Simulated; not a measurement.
# Na2Ge2Al2Bi2O2Br2, r2SCAN: a self-consistent calculation at fixed positions

Program: an electronic-structure code (development build), plane waves with its own PAW datasets. The cell is a stack of two films. It was generated, and needn't be a real material.

## Input

Lengths are in Å, energies in eV and positions fractional. Keys for the starting density, mixing and convergence are left out.

```yaml
crystal:
  lattice:
    - [3.950395, -0.069717, -0.018422]
    - [0.069717, -3.975416, -0.004436]
    - [-0.073526, 0.017705, 15.578588]
  atoms:
    - { symbol: Na, position: [0.555779, 0.704124, 0.247835] }
    - { symbol: Na, position: [0.047451, 0.203274, 0.134566] }
    - { symbol: Ge, position: [0.567356, 0.704239, 0.050648] }
    - { symbol: Ge, position: [0.058539, 0.19675, 0.330855] }
    - { symbol: Al, position: [0.560585, 0.209079, 0.436562] }
    - { symbol: Al, position: [0.05902, 0.701193, 0.436435] }
    - { symbol: Bi, position: [0.690473, 0.467961, 0.831712] }
    - { symbol: Bi, position: [0.175652, 0.980352, 0.684724] }
    - { symbol: O, position: [0.177613, 0.474895, 0.759111] }
    - { symbol: O, position: [0.68561, 0.96394, 0.758157] }
    - { symbol: Br, position: [0.690103, 0.463351, 0.589007] }
    - { symbol: Br, position: [0.192482, 0.967459, 0.919945] }
kpoints:
  mp_grid: { grid: [5, 5, 2], shift: [0.5, 0.5, 0.5] }
magnetization:
  spin_polarized: false
scf:
  occupations: { method: gaussian, width: 0.1751 }
  lower_state_search: "off"
hamiltonian:
  pseudopotentials: { kind: paw }
  xc: r2scan
basis:
  ecutwfc: 500
```

## Result

- Free energy: -44207.6407 eV per cell, -3683.9701 eV per atom (its zero depends on the PAW datasets)
- Energy extrapolated to zero smearing: -44207.6070 eV per cell
- Valence electrons: 108
- k-points at the start of the run: 25
- Spin: not polarised

Electrons near each atom are the smooth valence density's integral over a sphere (radii in Å: Na 1.40, Ge 1.40, Al 1.40, Bi 1.40, O 0.95, Br 1.40). The spheres may overlap, only waves up to 11 Å⁻¹ are summed, and the values aren't ionic charges.

| Atom | Electrons |
|---|---|
| Na 1 | 8.31 |
| Na 2 | 8.33 |
| Ge 3 | 12.57 |
| Ge 4 | 13.05 |
| Al 5 | 2.09 |
| Al 6 | 2.08 |
| Bi 7 | 12.69 |
| Bi 8 | 12.69 |
| O 9 | 5.73 |
| O 10 | 5.73 |
| Br 11 | 6.17 |
| Br 12 | 6.16 |

Long-wave Fourier components of the smooth valence density, as its integral over the cell times exp(-iG·r), in electrons:

| h k l | d, Å | Re | Im |
|---|---|---|---|
| 0 0 1 | 15.578 | 9.35 | 10.7 |
| 0 0 2 | 7.789 | -23.9 | 0.75 |
| 0 0 3 | 5.193 | 9.62 | -13.9 |
| 0 1 0 | 3.974 | 0.62 | -0.42 |
| 1 0 0 | 3.948 | 1.47 | 1.33 |
| 0 0 4 | 3.894 | -1.42 | -16.7 |
| 0 1 -1 | 3.852 | -1.35 | 11.8 |
| 0 1 1 | 3.848 | -8.74 | 9.09 |
| 1 0 -1 | 3.836 | -9.47 | 9.37 |
| 1 0 1 | 3.819 | -12.2 | 3.00 |
| 0 1 -2 | 3.542 | -12.5 | 12.7 |
| 0 1 2 | 3.537 | 5.31 | 1.94 |
| 1 0 -2 | 3.535 | -4.84 | -0.07 |
| 1 0 2 | 3.509 | -11.6 | 8.10 |

This state isn't known to be the ground state.
